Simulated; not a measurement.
# S7HgP2In, PBEsol with spin-orbit coupling: a self-consistent calculation at fixed positions

Program: an electronic-structure code (development build), plane waves with its own PAW datasets. The cell is a known structure type with other elements put in, then strained and with its atoms displaced. It was generated, and needn't be a real material.

## Input

Lengths are in Å, energies in eV and positions fractional. Keys for the starting density, mixing and convergence are left out.

```yaml
crystal:
  lattice:
    - [4.206669, 4.713937, 0.033203]
    - [4.237369, -4.740886, 0.000133]
    - [0.919642, -0.023708, -5.990478]
  atoms:
    - { symbol: S, position: [0.712562, 0.625999, 0.303566] }
    - { symbol: S, position: [0.375798, 0.293252, 0.715466] }
    - { symbol: S, position: [0.878378, 0.515964, 0.824849] }
    - { symbol: S, position: [0.492424, 0.101749, 0.184716] }
    - { symbol: Hg, position: [0.935129, 0.082827, 0.485296] }
    - { symbol: P, position: [0.950238, 0.651083, 0.090335] }
    - { symbol: P, position: [0.375653, 0.044972, 0.899935] }
    - { symbol: In, position: [0.524859, 0.495634, 0.983268] }
    - { symbol: S, position: [0.047893, 0.974702, 0.014892] }
    - { symbol: S, position: [0.186399, 0.528589, 0.2561] }
    - { symbol: S, position: [0.477412, 0.812051, 0.762446] }
kpoints:
  mp_grid: { grid: [3, 3, 3], shift: [0.0, 0.0, 0.0] }
magnetization:
  noncollinear: true
  spin_orbit: true
scf:
  occupations: { method: fermi_dirac, width: 0.1154 }
hamiltonian:
  pseudopotentials: { kind: paw_fr }
  xc: pbesol
basis:
  ecutwfc: 420
```

## Result

- Free energy: -26909.5510 eV per cell, -2446.3228 eV per atom (its zero depends on the PAW datasets)
- Energy extrapolated to zero smearing: -26909.4771 eV per cell
- Valence electrons: 85
- k-points at the start of the run: 14
- Spin: spinor wavefunctions, with every site's spin moment under 0.01 μB

Electrons near each atom are the smooth valence density's integral over a sphere (radii in Å: S 1.32, Hg 1.40, P 1.39, In 1.40). The spheres may overlap, only waves up to 11 Å⁻¹ are summed, and the values aren't ionic charges.

| Atom | Electrons |
|---|---|
| S 1 | 5.65 |
| S 2 | 5.76 |
| S 3 | 5.59 |
| S 4 | 5.46 |
| Hg 5 | 18.38 |
| P 6 | 6.06 |
| P 7 | 6.26 |
| In 8 | 11.84 |
| S 9 | 5.53 |
| S 10 | 5.38 |
| S 11 | 5.65 |

Long-wave Fourier components of the smooth valence density, as its integral over the cell times exp(-iG·r), in electrons:

| h k l | d, Å | Re | Im |
|---|---|---|---|
| 0 1 0 | 6.276 | 1.86 | -4.54 |
| 1 0 0 | 6.243 | 1.91 | 5.06 |
| 0 0 1 | 5.994 | 6.16 | -0.79 |
| 1 -1 0 | 4.727 | 17.6 | 0.50 |
| 0 1 1 | 4.609 | -15.7 | 9.65 |
| 1 0 1 | 4.572 | -16.8 | -13.0 |
| 1 1 0 | 4.176 | 11.6 | -3.29 |
| 1 0 -1 | 4.112 | -21.3 | 0.32 |
| 0 1 -1 | 4.104 | -19.1 | 8.04 |
| 1 -1 -1 | 3.724 | -3.61 | -19.6 |
| 1 -1 1 | 3.699 | -0.94 | -18.9 |
| 1 1 1 | 3.692 | -1.17 | -0.71 |
| 1 1 -1 | 3.211 | -11.1 | 0.67 |
| 0 2 0 | 3.138 | 19.5 | -16.1 |

This state isn't known to be the ground state.
